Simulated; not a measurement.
# Tl4Pb2Hf2S8, PBE: a self-consistent calculation at fixed positions

Program: an electronic-structure code (development build), plane waves with its own PAW datasets. The cell is a slab in vacuum. It was generated, and needn't be a real material.

## Input

Lengths are in Å, energies in eV and positions fractional. Keys for the starting density, mixing and convergence are left out.

```yaml
crystal:
  lattice:
    - [6.767157, 0.0, 0.0]
    - [2.630024, 8.338053, 0.0]
    - [0.0, 0.0, 24.56983431]
  atoms:
    - { symbol: Tl, position: [0.778475, 0.406912, 0.39325075] }
    - { symbol: Tl, position: [0.785299, 0.128676, 0.56330322] }
    - { symbol: Tl, position: [0.307203, 0.291707, 0.47149695] }
    - { symbol: Tl, position: [0.455072, 0.052514, 0.62889091] }
    - { symbol: Pb, position: [0.905648, 0.692834, 0.55330102] }
    - { symbol: Pb, position: [0.410295, 0.541111, 0.61511338] }
    - { symbol: Hf, position: [0.78543, 0.915716, 0.41099884] }
    - { symbol: Hf, position: [0.311456, 0.818304, 0.4748953] }
    - { symbol: S, position: [0.023178, 0.026579, 0.43735868] }
    - { symbol: S, position: [0.574376, 0.754812, 0.39439914] }
    - { symbol: S, position: [0.060164, 0.660751, 0.44060068] }
    - { symbol: S, position: [0.586086, 0.961403, 0.49235371] }
    - { symbol: S, position: [0.548891, 0.161564, 0.37110909] }
    - { symbol: S, position: [0.097292, 0.39887, 0.58611232] }
    - { symbol: S, position: [0.557594, 0.527556, 0.52170556] }
    - { symbol: S, position: [0.123056, 0.864363, 0.56853725] }
kpoints:
  mp_grid: { grid: [3, 2, 1], shift: [0.0, 0.5, 0.0] }
magnetization:
  spin_polarized: false
scf:
  occupations: { method: fermi_dirac }
hamiltonian:
  pseudopotentials: { kind: paw }
  xc: pbe
basis:
  ecutwfc: 420
```

## Result

- Free energy: -108256.8211 eV per cell, -6766.0513 eV per atom (its zero depends on the PAW datasets)
- Energy extrapolated to zero smearing: -108256.7878 eV per cell
- Valence electrons: 180
- k-points at the start of the run: 3
- Spin: not polarised

Electrons near each atom are the smooth valence density's integral over a sphere (radii in Å: Tl 1.40, Pb 1.40, Hf 1.40, S 1.32). The spheres may overlap, only waves up to 11 Å⁻¹ are summed, and the values aren't ionic charges.

| Atom | Electrons |
|---|---|
| Tl 1 | 11.13 |
| Tl 2 | 11.21 |
| Tl 3 | 11.17 |
| Tl 4 | 11.13 |
| Pb 5 | 12.03 |
| Pb 6 | 11.93 |
| Hf 7 | 24.39 |
| Hf 8 | 23.86 |
| S 9 | 5.62 |
| S 10 | 5.45 |
| S 11 | 5.34 |
| S 12 | 5.48 |
| S 13 | 5.24 |
| S 14 | 5.17 |
| S 15 | 5.28 |
| S 16 | 5.43 |

Long-wave Fourier components of the smooth valence density, as its integral over the cell times exp(-iG·r), in electrons:

| h k l | d, Å | Re | Im |
|---|---|---|---|
| 0 0 1 | 24.570 | -156 | -6.57 |
| 0 0 2 | 12.285 | 96.7 | 13.1 |
| 0 1 0 | 8.338 | 25.3 | 26.8 |
| 0 0 3 | 8.190 | -28.9 | -18.5 |
| 0 1 1 | 7.896 | -17.4 | -36.1 |
| 0 1 -1 | 7.896 | -27.6 | -17.0 |
| 0 1 2 | 6.899 | 5.81 | 42.2 |
| 0 1 -2 | 6.899 | 24.8 | 7.95 |
| 1 0 0 | 6.454 | -14.9 | 8.70 |
| 1 0 1 | 6.242 | 27.8 | -10.3 |
| 1 0 -1 | 6.242 | -7.99 | 1.11 |
| 0 0 4 | 6.143 | -20.3 | 20.7 |
| 1 1 0 | 6.062 | 3.96 | 20.9 |
| 1 1 1 | 5.886 | -5.88 | -15.7 |

This state isn't known to be the ground state.
